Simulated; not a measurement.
# Ni, PBE: a self-consistent calculation at fixed positions

Program: an electronic-structure code (development build), plane waves with its own PAW datasets. The system is an isolated atom, molecule or cluster in a periodic box.

## Input

Lengths are in Å, energies in eV and positions fractional. Keys for the starting density, mixing and convergence are left out.

```yaml
crystal:
  lattice:
    - [7.000671, 0.0, 0.0]
    - [0.0, 9.461283, 0.0]
    - [0.0, 0.0, 6.542964]
  atoms:
    - { symbol: Ni, position: [0.612614, 0.318356, 0.473602] }
kpoints:
  mp_grid: { grid: [1, 1, 1], shift: [0.0, 0.0, 0.0] }
magnetization:
  spin_polarized: false
scf:
  occupations: { method: fermi_dirac }
  lower_state_search: "off"
hamiltonian:
  pseudopotentials: { kind: paw }
  xc: pbe
basis:
  ecutwfc: 420
```

## Result

- Free energy: -5834.7743 eV per cell, -5834.7743 eV per atom (its zero depends on the PAW datasets)
- Energy extrapolated to zero smearing: -5834.5386 eV per cell
- Valence electrons: 18
- k-points at the start of the run: 1
- Spin: not polarised

Electrons near each atom are the smooth valence density's integral over a sphere (radii in Å: Ni 1.38). The spheres may overlap, only waves up to 11 Å⁻¹ are summed, and the values aren't ionic charges.

| Atom | Electrons |
|---|---|
| Ni 1 | 16.80 |

Long-wave Fourier components of the smooth valence density, as its integral over the cell times exp(-iG·r), in electrons:

| h k l | d, Å | Re | Im |
|---|---|---|---|
| 0 1 0 | 9.461 | -7.23 | -15.8 |
| 1 0 0 | 7.001 | -12.8 | 11.0 |
| 0 0 1 | 6.543 | -16.5 | -2.76 |
| 1 1 0 | 5.628 | 14.8 | 6.87 |
| 1 -1 0 | 5.628 | -4.49 | -15.7 |
| 0 1 1 | 5.381 | 4.22 | 15.7 |
| 0 1 -1 | 5.381 | 9.09 | 13.4 |
| 1 0 1 | 4.780 | 13.6 | -8.16 |
| 1 0 -1 | 4.780 | 10.2 | -12.1 |
| 0 2 0 | 4.731 | -10.3 | 12.0 |
| 1 1 1 | 4.267 | -12.7 | -8.68 |
| 1 1 -1 | 4.267 | -14.8 | -4.07 |
| 1 -1 1 | 4.267 | 1.72 | 15.3 |
| 1 -1 -1 | 4.267 | 6.61 | 13.9 |

This state isn't known to be the ground state.
